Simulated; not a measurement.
# SnSe4Cu2Zn, a composed functional: a self-consistent calculation at fixed positions

Program: an electronic-structure code (development build), plane waves with its own PAW datasets. The cell is strained, with displaced atoms. It was generated, and needn't be a real material.

## Input

Lengths are in Å, energies in eV and positions fractional. Keys for the starting density, mixing and convergence are left out.

```yaml
crystal:
  lattice:
    - [-0.057146, 5.889536, -0.001825]
    - [5.643386, -0.057146, 0.074456]
    - [2.718916, 2.918014, -5.978235]
  atoms:
    - { symbol: Sn, position: [0.504439, 0.494126, 0.012291] }
    - { symbol: Se, position: [0.635104, 0.652298, 0.236968] }
    - { symbol: Se, position: [0.362688, 0.882037, 0.757528] }
    - { symbol: Se, position: [0.10967, 0.088569, 0.260126] }
    - { symbol: Se, position: [0.902709, 0.373582, 0.727582] }
    - { symbol: Cu, position: [0.763038, 0.26423, 0.506062] }
    - { symbol: Cu, position: [0.250111, 0.728244, 0.49615] }
    - { symbol: Zn, position: [0.028816, 0.027576, 0.97562] }
kpoints:
  mp_grid: { grid: [4, 4, 3], shift: [0.5, 0.5, 0.5] }
magnetization:
  spin_polarized: false
scf:
  occupations: { method: fermi_dirac }
  lower_state_search: "off"
hamiltonian:
  pseudopotentials: { kind: paw }
  xc: { exchange: r2scan, correlation: pbe }
basis:
  ecutwfc: 500
```

## Result

- Free energy: -44538.2447 eV per cell, -5567.2806 eV per atom (its zero depends on the PAW datasets)
- Energy extrapolated to zero smearing: -44538.2373 eV per cell
- Valence electrons: 128
- k-points at the start of the run: 24
- Spin: not polarised

Electrons near each atom are the smooth valence density's integral over a sphere (radii in Å: Sn 1.40, Se 1.40, Cu 1.40, Zn 1.40). The spheres may overlap, only waves up to 11 Å⁻¹ are summed, and the values aren't ionic charges.

| Atom | Electrons |
|---|---|
| Sn 1 | 12.15 |
| Se 2 | 15.18 |
| Se 3 | 15.10 |
| Se 4 | 15.10 |
| Se 5 | 15.17 |
| Cu 6 | 18.38 |
| Cu 7 | 18.45 |
| Zn 8 | 11.32 |

Long-wave Fourier components of the smooth valence density, as its integral over the cell times exp(-iG·r), in electrons:

| h k l | d, Å | Re | Im |
|---|---|---|---|
| 0 0 1 | 6.013 | -14.0 | 0.91 |
| 1 0 1 | 5.289 | -2.46 | 1.47 |
| 1 0 0 | 5.288 | 4.31 | -2.63 |
| 0 1 0 | 5.158 | -0.49 | 1.21 |
| 0 1 1 | 5.058 | 9.02 | 0.39 |
| 1 -1 0 | 4.114 | -12.9 | 1.86 |
| 1 1 1 | 4.034 | -12.2 | -3.65 |
| 1 -1 1 | 3.426 | 48.7 | -48.9 |
| 1 1 0 | 3.378 | 46.9 | -49.3 |
| 1 -1 -1 | 3.366 | 50.2 | 42.8 |
| 1 1 2 | 3.322 | 45.1 | 43.4 |
| 1 0 2 | 3.314 | 5.50 | 2.65 |
| 1 0 -1 | 3.313 | -6.98 | -4.08 |
| 0 1 -1 | 3.308 | -1.03 | 1.59 |

This state isn't known to be the ground state.
